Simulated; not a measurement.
# Nb2P2, r2SCAN with spin-orbit coupling: a self-consistent calculation at fixed positions

Program: an electronic-structure code (development build), plane waves with its own PAW datasets. The cell is strained, with displaced atoms. It was generated, and needn't be a real material.

## Input

Lengths are in Å, energies in eV and positions fractional. Keys for the starting density, mixing and convergence are left out.

```yaml
crystal:
  lattice:
    - [-0.050164, 3.239657, -0.038154]
    - [3.40467, -0.050164, -0.000192]
    - [1.677581, 1.660038, -5.749481]
  atoms:
    - { symbol: Nb, position: [0.018056, 0.054193, 0.944506], spin: 1, spin_axis: [0.26992, 0.2671, -0.92509] }
    - { symbol: Nb, position: [0.677574, 0.190062, 0.517423], spin: 1, spin_axis: [0.26992, 0.2671, -0.92509] }
    - { symbol: P, position: [0.576578, 0.496027, 0.016777] }
    - { symbol: P, position: [0.266505, 0.713432, 0.515596] }
kpoints:
  mp_grid: { grid: [6, 6, 3], shift: [0.0, 0.0, 0.0] }
magnetization:
  noncollinear: true
  spin_orbit: true
scf:
  occupations: { method: fermi_dirac, width: 0.0218 }
hamiltonian:
  pseudopotentials: { kind: paw_fr }
  xc: r2scan
basis:
  ecutwfc: 500
```

## Result

- Free energy: -10633.7687 eV per cell, -2658.4422 eV per atom (its zero depends on the PAW datasets)
- Energy extrapolated to zero smearing: -10633.7671 eV per cell
- Valence electrons: 36
- k-points at the start of the run: 108
- Spin: spinor wavefunctions, with every site's spin moment under 0.01 μB

Electrons near each atom are the smooth valence density's integral over a sphere (radii in Å: Nb 1.40, P 1.39). The spheres may overlap, only waves up to 11 Å⁻¹ are summed, and the values aren't ionic charges.

| Atom | Electrons |
|---|---|
| Nb 1 | 11.89 |
| Nb 2 | 11.97 |
| P 3 | 5.33 |
| P 4 | 5.48 |

Long-wave Fourier components of the smooth valence density, as its integral over the cell times exp(-iG·r), in electrons:

| h k l | d, Å | Re | Im |
|---|---|---|---|
| 0 0 1 | 5.729 | -0.57 | 4.83 |
| 0 1 1 | 3.263 | 3.64 | 5.32 |
| 0 1 0 | 3.262 | 7.21 | -7.43 |
| 1 0 1 | 3.135 | 8.25 | -1.94 |
| 1 0 0 | 3.097 | 1.84 | 4.60 |
| 0 0 2 | 2.865 | 14.5 | 2.11 |
| 0 1 2 | 2.542 | 4.80 | -2.13 |
| 0 1 -1 | 2.540 | 0.81 | 0.07 |
| 1 0 2 | 2.499 | 1.99 | 8.01 |
| 1 0 -1 | 2.442 | 6.62 | -5.16 |
| 1 -1 0 | 2.382 | -0.26 | 0.57 |
| 1 1 1 | 2.311 | 1.03 | -4.04 |
| 1 -1 1 | 2.213 | 9.31 | 1.60 |
| 1 -1 -1 | 2.187 | 9.63 | -0.15 |

This state isn't known to be the ground state.
